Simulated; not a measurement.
# Tl2AsS3, r2SCAN: a self-consistent calculation at fixed positions

Program: an electronic-structure code (development build), plane waves with its own PAW datasets. The cell is a crystal's, with a point defect. It was generated, and needn't be a real material.

## Input

Lengths are in Å, energies in eV and positions fractional. Keys for the starting density, mixing and convergence are left out.

```yaml
crystal:
  lattice:
    - [6.220351, 0.109766, -0.111555]
    - [-1.595407, 5.400567, -0.011881]
    - [-1.84014, -2.113241, 5.417763]
  atoms:
    - { symbol: Tl, position: [0.944412, 0.991538, 0.591449] }
    - { symbol: Tl, position: [0.589966, 0.991579, 0.979114] }
    - { symbol: As, position: [0.394783, 0.486593, 0.434981] }
    - { symbol: S, position: [0.458662, 0.445177, 0.049908] }
    - { symbol: S, position: [0.015874, 0.39493, 0.389318] }
    - { symbol: S, position: [0.460722, 0.066775, 0.510254] }
kpoints:
  mp_grid: { grid: [4, 4, 4], shift: [0.5, 0.5, 0.5] }
magnetization:
  spin_polarized: false
scf:
  occupations: { method: fermi_dirac }
  lower_state_search: "off"
hamiltonian:
  pseudopotentials: { kind: paw }
  xc: r2scan
total_charge: -1
basis:
  ecutwfc: 500
```

## Result

- Free energy: -30494.8448 eV per cell, -5082.4741 eV per atom (its zero depends on the PAW datasets)
- Energy extrapolated to zero smearing: -30494.8440 eV per cell
- Valence electrons: 60
- k-points at the start of the run: 32
- Spin: not polarised

Electrons near each atom are the smooth valence density's integral over a sphere (radii in Å: Tl 1.40, As 1.40, S 1.32). The spheres may overlap, only waves up to 11 Å⁻¹ are summed, and the values aren't ionic charges.

| Atom | Electrons |
|---|---|
| Tl 1 | 11.22 |
| Tl 2 | 11.27 |
| As 3 | 13.97 |
| S 4 | 5.23 |
| S 5 | 5.41 |
| S 6 | 5.22 |

Long-wave Fourier components of the smooth valence density, as its integral over the cell times exp(-iG·r), in electrons:

| h k l | d, Å | Re | Im |
|---|---|---|---|
| 1 0 0 | 5.450 | -13.8 | -1.67 |
| 0 0 1 | 5.368 | -14.1 | -2.29 |
| 0 1 0 | 5.049 | 3.82 | -6.14 |
| 1 0 -1 | 5.011 | -4.23 | 3.75 |
| 1 -1 0 | 4.693 | 9.44 | 15.1 |
| 0 1 -1 | 4.621 | 10.2 | -11.6 |
| 1 -1 -1 | 3.566 | -15.7 | -2.81 |
| 1 1 -1 | 3.547 | -12.6 | -3.60 |
| 1 -1 1 | 3.502 | -11.7 | -2.61 |
| 1 0 1 | 3.212 | -11.5 | 12.9 |
| 1 1 0 | 3.156 | 4.90 | 13.9 |
| 0 1 1 | 3.146 | 5.07 | 13.7 |
| 2 0 -1 | 2.984 | -8.17 | -18.3 |
| 1 0 -2 | 2.944 | -17.7 | 7.79 |

This state isn't known to be the ground state.
